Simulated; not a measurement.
# ZnWF6Sr2, HSE06: a self-consistent calculation at fixed positions

Program: an electronic-structure code (development build), plane waves with its own PAW datasets. The cell is a known structure type with other elements put in, at an estimated volume. It was generated, and needn't be a real material.

## Input

Lengths are in Å, energies in eV and positions fractional. Keys for the starting density, mixing and convergence are left out.

```yaml
crystal:
  lattice:
    - [0.0, 4.204981, 4.204981]
    - [4.204981, 0.0, 4.204981]
    - [4.204981, 4.204981, 0.0]
  atoms:
    - { symbol: Zn, position: [0.5, 0.5, 0.5] }
    - { symbol: W, position: [0.0, 0.0, 0.0] }
    - { symbol: F, position: [0.725, 0.275, 0.275] }
    - { symbol: F, position: [0.275, 0.725, 0.275] }
    - { symbol: F, position: [0.275, 0.725, 0.725] }
    - { symbol: F, position: [0.725, 0.275, 0.725] }
    - { symbol: F, position: [0.275, 0.275, 0.725] }
    - { symbol: F, position: [0.725, 0.725, 0.275] }
    - { symbol: Sr, position: [0.25, 0.25, 0.25] }
    - { symbol: Sr, position: [0.75, 0.75, 0.75] }
kpoints:
  mp_grid: { grid: [2, 2, 2], shift: [0, 0, 0] }
magnetization:
  spin_polarized: false
scf:
  occupations: { method: fermi_dirac }
hamiltonian:
  pseudopotentials: { kind: paw }
  xc: hse06
basis:
  ecutwfc: 420
```

## Result

The hybrid ran on the mesh above. Its free energy and density were then corrected to a 4×4×4 mesh, by adding the change that a PBE run showed between the two meshes.

- Free energy: -25648.2845 eV per cell, -2564.8285 eV per atom (its zero depends on the PAW datasets)
- Valence electrons: 88
- k-points at the start of the run: 3
- Spin: not polarised

Electrons near each atom are the smooth valence density's integral over a sphere (radii in Å: Zn 1.40, W 1.40, F 0.96, Sr 1.40). The spheres may overlap, only waves up to 11 Å⁻¹ are summed, and the values aren't ionic charges.

| Atom | Electrons |
|---|---|
| Zn 1 | 12.79 |
| W 2 | 12.41 |
| F 3 | 6.78 |
| F 4 | 6.78 |
| F 5 | 6.78 |
| F 6 | 6.78 |
| F 7 | 6.78 |
| F 8 | 6.78 |
| Sr 9 | 7.92 |
| Sr 10 | 7.92 |

Long-wave Fourier components of the smooth valence density, as its integral over the cell times exp(-iG·r), in electrons:

| h k l | d, Å | Re | Im |
|---|---|---|---|
| 0 0 1 | 4.856 | -5.34 | 0.00 |
| 0 1 0 | 4.856 | -5.34 | 0.00 |
| 1 0 0 | 4.856 | -5.34 | 0.00 |
| 1 1 1 | 4.856 | -5.34 | 0.00 |
| 0 1 1 | 4.205 | 20.3 | 0.00 |
| 1 0 1 | 4.205 | 20.3 | 0.00 |
| 1 1 0 | 4.205 | 20.3 | 0.00 |
| 0 1 -1 | 2.973 | 15.0 | 0.00 |
| 1 0 -1 | 2.973 | 15.0 | 0.00 |
| 1 1 2 | 2.973 | 15.0 | 0.00 |
| 1 2 1 | 2.973 | 15.0 | 0.00 |
| 1 -1 0 | 2.973 | 15.0 | 0.00 |
| 2 1 1 | 2.973 | 15.0 | 0.00 |
| 1 2 2 | 2.536 | -0.31 | 0.00 |

This state isn't known to be the ground state.
